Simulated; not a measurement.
# IrLa2In8, LDA with spin-orbit coupling: a self-consistent calculation at fixed positions

Program: an electronic-structure code (development build), plane waves with its own PAW datasets. The cell matches entry 4000240 of the Crystallography Open Database, at 0.992 times its volume per atom.

## Input

Lengths are in Å, energies in eV and positions fractional. Keys for the starting density, mixing and convergence are left out.

```yaml
crystal:
  lattice:
    - [4.693287, 0.0, 0.0]
    - [0.0, 4.693287, 0.0]
    - [0.0, 0.0, 12.278739]
  atoms:
    - { symbol: Ir, position: [0.0, 0.0, 0.5] }
    - { symbol: La, position: [0.0, 0.0, 0.80526] }
    - { symbol: La, position: [0.0, 0.0, 0.19474] }
    - { symbol: In, position: [0.5, 0.0, 0.0] }
    - { symbol: In, position: [0.0, 0.5, 0.0] }
    - { symbol: In, position: [0.0, 0.5, 0.61836] }
    - { symbol: In, position: [0.5, 0.0, 0.61836] }
    - { symbol: In, position: [0.0, 0.5, 0.38164] }
    - { symbol: In, position: [0.5, 0.0, 0.38164] }
    - { symbol: In, position: [0.5, 0.5, 0.80366] }
    - { symbol: In, position: [0.5, 0.5, 0.19634] }
kpoints:
  mp_grid: { grid: [4, 4, 2], shift: [0.0, 0.0, 0.5] }
magnetization:
  noncollinear: true
  spin_orbit: true
scf:
  occupations: { method: fermi_dirac }
hamiltonian:
  pseudopotentials: { kind: paw_fr }
  xc: lda
basis:
  ecutwfc: 420
```

## Result

- Free energy: -67533.9908 eV per cell, -6139.4537 eV per atom (its zero depends on the PAW datasets)
- Energy extrapolated to zero smearing: -67533.9036 eV per cell
- Valence electrons: 143
- k-points at the start of the run: 6
- Spin: spinor wavefunctions, with every site's spin moment under 0.01 μB

Electrons near each atom are the smooth valence density's integral over a sphere (radii in Å: Ir 1.40, La 1.40, In 1.40). The spheres may overlap, only waves up to 11 Å⁻¹ are summed, and the values aren't ionic charges.

| Atom | Electrons |
|---|---|
| Ir 1 | 15.99 |
| La 2 | 8.28 |
| La 3 | 8.28 |
| In 4 | 11.49 |
| In 5 | 11.49 |
| In 6 | 11.58 |
| In 7 | 11.58 |
| In 8 | 11.58 |
| In 9 | 11.58 |
| In 10 | 11.51 |
| In 11 | 11.51 |

Long-wave Fourier components of the smooth valence density, as its integral over the cell times exp(-iG·r), in electrons:

| h k l | d, Å | Re | Im |
|---|---|---|---|
| 0 0 1 | 12.279 | -13.0 | 0.00 |
| 0 0 2 | 6.139 | 10.6 | 0.00 |
| 0 1 0 | 4.693 | 7.33 | 0.00 |
| 1 0 0 | 4.693 | 7.33 | 0.00 |
| 0 1 1 | 4.384 | -15.3 | 0.00 |
| 0 1 -1 | 4.384 | -15.3 | 0.00 |
| 1 0 1 | 4.384 | -15.3 | 0.00 |
| 1 0 -1 | 4.384 | -15.3 | 0.00 |
| 0 0 3 | 4.093 | 2.78 | 0.00 |
| 0 1 2 | 3.729 | 17.5 | 0.00 |
| 0 1 -2 | 3.729 | 17.5 | 0.00 |
| 1 0 2 | 3.729 | 17.5 | 0.00 |
| 1 0 -2 | 3.729 | 17.5 | 0.00 |
| 1 1 0 | 3.319 | -12.7 | 0.00 |

This state isn't known to be the ground state.
